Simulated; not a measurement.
# Ta2O9SrBa3, a composed functional: a self-consistent calculation at fixed positions

Program: an electronic-structure code (development build), plane waves with its own PAW datasets. The cell matches entry 4124646 of the Crystallography Open Database, at 1.004 times its volume per atom.

## Input

Lengths are in Å, energies in eV and positions fractional. Keys for the starting density, mixing and convergence are left out.

```yaml
crystal:
  lattice:
    - [2.979151, 5.16004, 0.0]
    - [-2.979151, 5.16004, 0.0]
    - [0.0, 0.0, 7.480423]
  atoms:
    - { symbol: Ta, position: [0.3333, 0.3334, 0.1667] }
    - { symbol: Ta, position: [0.6667, 0.6666, 0.8333] }
    - { symbol: O, position: [0.1667, 0.6666, 0.3333] }
    - { symbol: O, position: [0.1667, 0.1667, 0.3333] }
    - { symbol: O, position: [0.6666, 0.1667, 0.3333] }
    - { symbol: O, position: [0.8333, 0.3334, 0.6667] }
    - { symbol: O, position: [0.3334, 0.8333, 0.6667] }
    - { symbol: O, position: [0.8333, 0.8333, 0.6667] }
    - { symbol: Sr, position: [0.0, 0.0, 0.5] }
    - { symbol: Ba, position: [0.0, 0.0, 0.0] }
    - { symbol: O, position: [0.5, 0.5, 0.0] }
    - { symbol: O, position: [0.0, 0.5, 0.0] }
    - { symbol: O, position: [0.5, 0.0, 0.0] }
    - { symbol: Ba, position: [0.3333, 0.3334, 0.6667] }
    - { symbol: Ba, position: [0.6667, 0.6666, 0.3333] }
kpoints:
  mp_grid: { grid: [4, 4, 3], shift: [0.0, 0.0, 0.0] }
magnetization:
  spin_polarized: false
scf:
  occupations: { method: fermi_dirac }
  lower_state_search: "off"
hamiltonian:
  pseudopotentials: { kind: paw }
  xc: { exchange: { rpw86: 0.43, rpbe: 0.57 }, correlation: pbesol }
basis:
  ecutwfc: 420
```

## Result

- Free energy: -46678.3738 eV per cell, -3111.8916 eV per atom (its zero depends on the PAW datasets)
- Energy extrapolated to zero smearing: -46678.3738 eV per cell
- Valence electrons: 120
- k-points at the start of the run: 17
- Spin: not polarised

Electrons near each atom are the smooth valence density's integral over a sphere (radii in Å: Ta 1.40, O 0.95, Sr 1.40, Ba 1.40). The spheres may overlap, only waves up to 11 Å⁻¹ are summed, and the values aren't ionic charges.

| Atom | Electrons |
|---|---|
| Ta 1 | 11.15 |
| Ta 2 | 11.15 |
| O 3 | 5.68 |
| O 4 | 5.68 |
| O 5 | 5.68 |
| O 6 | 5.68 |
| O 7 | 5.68 |
| O 8 | 5.68 |
| Sr 9 | 8.99 |
| Ba 10 | 7.36 |
| O 11 | 5.70 |
| O 12 | 5.70 |
| O 13 | 5.70 |
| Ba 14 | 7.35 |
| Ba 15 | 7.35 |

Long-wave Fourier components of the smooth valence density, as its integral over the cell times exp(-iG·r), in electrons:

| h k l | d, Å | Re | Im |
|---|---|---|---|
| 0 0 1 | 7.480 | 2.40 | 0.00 |
| 0 1 0 | 5.160 | -2.22 | 0.00 |
| 1 0 0 | 5.160 | -2.20 | 0.00 |
| 1 1 0 | 5.160 | -2.20 | 0.00 |
| 0 1 1 | 4.247 | -23.3 | 0.00 |
| 0 1 -1 | 4.247 | 2.14 | 0.00 |
| 1 1 1 | 4.247 | 2.14 | 0.00 |
| 1 1 -1 | 4.247 | -23.3 | 0.00 |
| 1 0 1 | 4.247 | -23.3 | 0.00 |
| 1 0 -1 | 4.247 | 2.14 | 0.00 |
| 0 0 2 | 3.740 | -2.22 | 0.00 |
| 0 1 2 | 3.028 | -1.47 | 0.00 |
| 0 1 -2 | 3.028 | 14.5 | 0.00 |
| 1 0 2 | 3.028 | -1.48 | 0.00 |

This state isn't known to be the ground state.
